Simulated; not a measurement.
# Sn4Pr2Li2, PBE +U: a self-consistent calculation at fixed positions

Program: an electronic-structure code (development build), plane waves with its own PAW datasets. The cell is a known structure type with other elements put in, at an estimated volume. It was generated, and needn't be a real material.

## Input

Lengths are in Å, energies in eV and positions fractional. Keys for the starting density, mixing and convergence are left out.

```yaml
crystal:
  lattice:
    - [4.42855199, 0.0, 0.0]
    - [2.2142765, -9.00057213, 0.0]
    - [0.0, 0.0, -4.50726011]
  atoms:
    - { symbol: Sn, position: [0.459, 0.082, 0.75] }
    - { symbol: Sn, position: [0.541, 0.918, 0.25] }
    - { symbol: Pr, position: [0.099, 0.802, 0.75], spin: 2.0 }
    - { symbol: Pr, position: [0.901, 0.198, 0.25], spin: 2.0 }
    - { symbol: Sn, position: [0.754, 0.492, 0.75] }
    - { symbol: Sn, position: [0.246, 0.508, 0.25] }
    - { symbol: Li, position: [0.316, 0.368, 0.75] }
    - { symbol: Li, position: [0.684, 0.632, 0.25] }
kpoints:
  mp_grid: { grid: [4, 2, 4], shift: [0.0, 0.5, 0.0] }
magnetization:
  spin_polarized: true
scf:
  occupations: { method: fermi_dirac }
  lower_state_search: full
hamiltonian:
  pseudopotentials: { kind: paw }
  xc: pbe
  hubbard:
    projectors: all-electron-ortho-atomic
    sites: [{ species: Pr, l: f, u_eff: 7.37 }]
basis:
  ecutwfc: 420
```

## Result

- Free energy: -38377.8478 eV per cell, -4797.2310 eV per atom (its zero depends on the PAW datasets)
- Energy extrapolated to zero smearing: -38377.8070 eV per cell
- Valence electrons: 88
- k-points at the start of the run: 16 (the crystal's symmetry wasn't imposed)
- Spin: collinear
- Total spin moment of the cell: about 0.0 μB

Electrons near each atom are the smooth valence density's integral over a sphere (radii in Å: Sn 1.40, Pr 1.40, Li 1.40). The spheres may overlap, only waves up to 11 Å⁻¹ are summed, and the values aren't ionic charges. The spin moments are the program's own, from other spheres that don't overlap.

| Atom | Electrons | Spin moment, μB |
|---|---|---|
| Sn 1 | 12.49 | 0.00 |
| Sn 2 | 12.49 | 0.00 |
| Pr 3 | 10.35 | -2.04 |
| Pr 4 | 10.35 | 2.04 |
| Sn 5 | 12.40 | 0.00 |
| Sn 6 | 12.40 | 0.00 |
| Li 7 | 3.29 | 0.00 |
| Li 8 | 3.29 | 0.00 |

Long-wave Fourier components of the smooth valence density, as its integral over the cell times exp(-iG·r), in electrons:

| h k l | d, Å | Re | Im |
|---|---|---|---|
| 0 1 0 | 9.001 | 0.33 | 0.00 |
| 0 2 0 | 4.500 | 18.3 | 0.00 |
| 1 1 0 | 4.300 | -8.14 | 0.00 |
| 1 0 0 | 4.300 | -8.15 | 0.00 |
| 0 1 1 | 4.030 | -0.39 | 0.00 |
| 0 1 -1 | 4.030 | 0.40 | 0.00 |
| 1 2 0 | 3.563 | -14.8 | 0.00 |
| 1 -1 0 | 3.563 | -14.8 | 0.00 |
| 0 2 1 | 3.185 | 1.90 | 0.00 |
| 0 2 -1 | 3.185 | -1.89 | 0.00 |
| 1 1 1 | 3.111 | 2.31 | 0.00 |
| 1 1 -1 | 3.111 | -2.32 | 0.00 |
| 1 0 1 | 3.111 | -2.30 | 0.00 |
| 1 0 -1 | 3.111 | 2.32 | 0.00 |

A later search on this cell and these settings reached a lower state, so the state above isn't the ground state. An open f shell has many self-consistent states, and a run often ends in a higher one.
